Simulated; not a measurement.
# Si4P2, a composed functional: a self-consistent calculation at fixed positions

Program: an electronic-structure code (development build), plane waves with its own PAW datasets. The cell is a known structure type with other elements put in, at an estimated volume. It was generated, and needn't be a real material.

## Input

Lengths are in Å, energies in eV and positions fractional. Keys for the starting density, mixing and convergence are left out.

```yaml
crystal:
  lattice:
    - [0.0, 3.878921, 0.0]
    - [3.878921, 0.0, 0.0]
    - [1.93946, 1.93946, -6.391616]
  atoms:
    - { symbol: Si, position: [0.4167, 0.4167, 0.1666] }
    - { symbol: Si, position: [0.1667, 0.6667, 0.6666] }
    - { symbol: Si, position: [0.3333, 0.8333, 0.3334] }
    - { symbol: Si, position: [0.5833, 0.5833, 0.8334] }
    - { symbol: P, position: [0.0, 0.0, 0.0] }
    - { symbol: P, position: [0.75, 0.25, 0.5] }
kpoints:
  mp_grid: { grid: [5, 5, 3], shift: [0.0, 0.0, 0.5] }
magnetization:
  spin_polarized: false
scf:
  occupations: { method: cold, width: 0.0306 }
  lower_state_search: "off"
hamiltonian:
  pseudopotentials: { kind: paw }
  xc: { exchange: { rpbe: 0.78, slater: 0.22 }, correlation: lda }
total_charge: 1
basis:
  ecutwfc: 420
```

## Result

- Free energy: -4103.7312 eV per cell, -683.9552 eV per atom (its zero depends on the PAW datasets)
- Energy extrapolated to zero smearing: -4103.7312 eV per cell
- Valence electrons: 25
- k-points at the start of the run: 24
- Spin: not polarised

Electrons near each atom are the smooth valence density's integral over a sphere (radii in Å: Si 1.40, P 1.39). The spheres may overlap, only waves up to 11 Å⁻¹ are summed, and the values aren't ionic charges.

| Atom | Electrons |
|---|---|
| Si 1 | 3.68 |
| Si 2 | 3.68 |
| Si 3 | 3.68 |
| Si 4 | 3.68 |
| P 5 | 4.12 |
| P 6 | 4.12 |

Long-wave Fourier components of the smooth valence density, as its integral over the cell times exp(-iG·r), in electrons:

| h k l | d, Å | Re | Im |
|---|---|---|---|
| 0 1 0 | 3.712 | -0.48 | 0.48 |
| 0 1 1 | 3.712 | -0.49 | -0.49 |
| 1 0 0 | 3.712 | -0.48 | -0.48 |
| 1 0 1 | 3.712 | -0.49 | 0.49 |
| 0 0 2 | 3.196 | 1.45 | 0.00 |
| 0 1 2 | 2.868 | 1.63 | -1.63 |
| 0 1 -1 | 2.868 | 1.62 | 1.62 |
| 1 0 2 | 2.868 | 1.63 | 1.63 |
| 1 0 -1 | 2.868 | 1.62 | -1.62 |
| 1 1 0 | 2.521 | 3.35 | 0.00 |
| 1 1 2 | 2.521 | 3.36 | 0.00 |
| 1 -1 1 | 2.521 | 3.37 | 0.00 |
| 1 -1 -1 | 2.521 | 3.37 | 0.00 |
| 0 1 3 | 2.135 | 0.66 | 0.66 |

This state isn't known to be the ground state.
